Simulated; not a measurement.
# Na4O8S2, PBE: a self-consistent calculation at fixed positions

Program: an electronic-structure code (development build), plane waves with its own PAW datasets. The cell is a slab in vacuum. It was generated, and needn't be a real material.

## Input

Lengths are in Å, energies in eV and positions fractional. Keys for the starting density, mixing and convergence are left out.

```yaml
crystal:
  lattice:
    - [5.149362, 0.0, 0.0]
    - [-2.279415, -4.798082, 0.0]
    - [0.0, 0.0, 21.31436387]
  atoms:
    - { symbol: Na, position: [0.013734, 0.003647, 0.3922375] }
    - { symbol: Na, position: [0.997845, 0.001549, 0.55257168] }
    - { symbol: O, position: [0.740429, 0.256046, 0.36473054] }
    - { symbol: O, position: [0.247185, 0.743114, 0.52714442] }
    - { symbol: O, position: [0.240845, 0.738772, 0.41904929] }
    - { symbol: O, position: [0.731103, 0.245611, 0.58323971] }
    - { symbol: O, position: [0.757927, 0.655575, 0.63462827] }
    - { symbol: O, position: [0.229303, 0.327329, 0.47165627] }
    - { symbol: O, position: [0.657247, 0.770538, 0.47159564] }
    - { symbol: O, position: [0.331329, 0.224692, 0.63523541] }
    - { symbol: Na, position: [0.305957, 0.68157, 0.63526946] }
    - { symbol: Na, position: [0.681803, 0.301459, 0.47412466] }
    - { symbol: S, position: [0.636801, 0.349536, 0.635257] }
    - { symbol: S, position: [0.337449, 0.639447, 0.47406237] }
kpoints:
  mp_grid: { grid: [4, 4, 1], shift: [0.5, 0.0, 0.0] }
magnetization:
  spin_polarized: false
scf:
  occupations: { method: fermi_dirac }
hamiltonian:
  pseudopotentials: { kind: paw }
  xc: pbe
basis:
  ecutwfc: 420
```

## Result

- Free energy: -12287.1458 eV per cell, -877.6533 eV per atom (its zero depends on the PAW datasets)
- Energy extrapolated to zero smearing: -12286.9398 eV per cell
- Valence electrons: 96
- k-points at the start of the run: 8
- Spin: not polarised

Electrons near each atom are the smooth valence density's integral over a sphere (radii in Å: Na 1.40, O 0.95, S 1.32). The spheres may overlap, only waves up to 11 Å⁻¹ are summed, and the values aren't ionic charges.

| Atom | Electrons |
|---|---|
| Na 1 | 8.30 |
| Na 2 | 8.39 |
| O 3 | 5.25 |
| O 4 | 6.05 |
| O 5 | 5.95 |
| O 6 | 6.03 |
| O 7 | 5.93 |
| O 8 | 5.92 |
| O 9 | 5.95 |
| O 10 | 6.01 |
| Na 11 | 8.24 |
| Na 12 | 8.31 |
| S 13 | 9.61 |
| S 14 | 10.45 |

Long-wave Fourier components of the smooth valence density, as its integral over the cell times exp(-iG·r), in electrons:

| h k l | d, Å | Re | Im |
|---|---|---|---|
| 0 0 1 | 21.314 | -79.6 | 9.36 |
| 0 0 2 | 10.657 | 40.7 | -10.1 |
| 0 0 3 | 7.105 | -2.41 | 0.93 |
| 0 0 4 | 5.329 | -16.0 | 11.4 |
| 0 1 0 | 4.798 | 0.21 | -1.15 |
| 0 1 1 | 4.681 | -3.36 | -6.32 |
| 0 1 -1 | 4.681 | 1.41 | 6.58 |
| 1 0 0 | 4.651 | -0.26 | -1.12 |
| 1 0 1 | 4.544 | 1.70 | -5.08 |
| 1 0 -1 | 4.544 | -2.75 | 8.44 |
| 1 -1 0 | 4.419 | -2.31 | -1.08 |
| 0 1 2 | 4.375 | 4.19 | 9.26 |
| 0 1 -2 | 4.375 | -0.01 | -5.34 |
| 1 -1 1 | 4.327 | 5.89 | 1.28 |

This state isn't known to be the ground state.
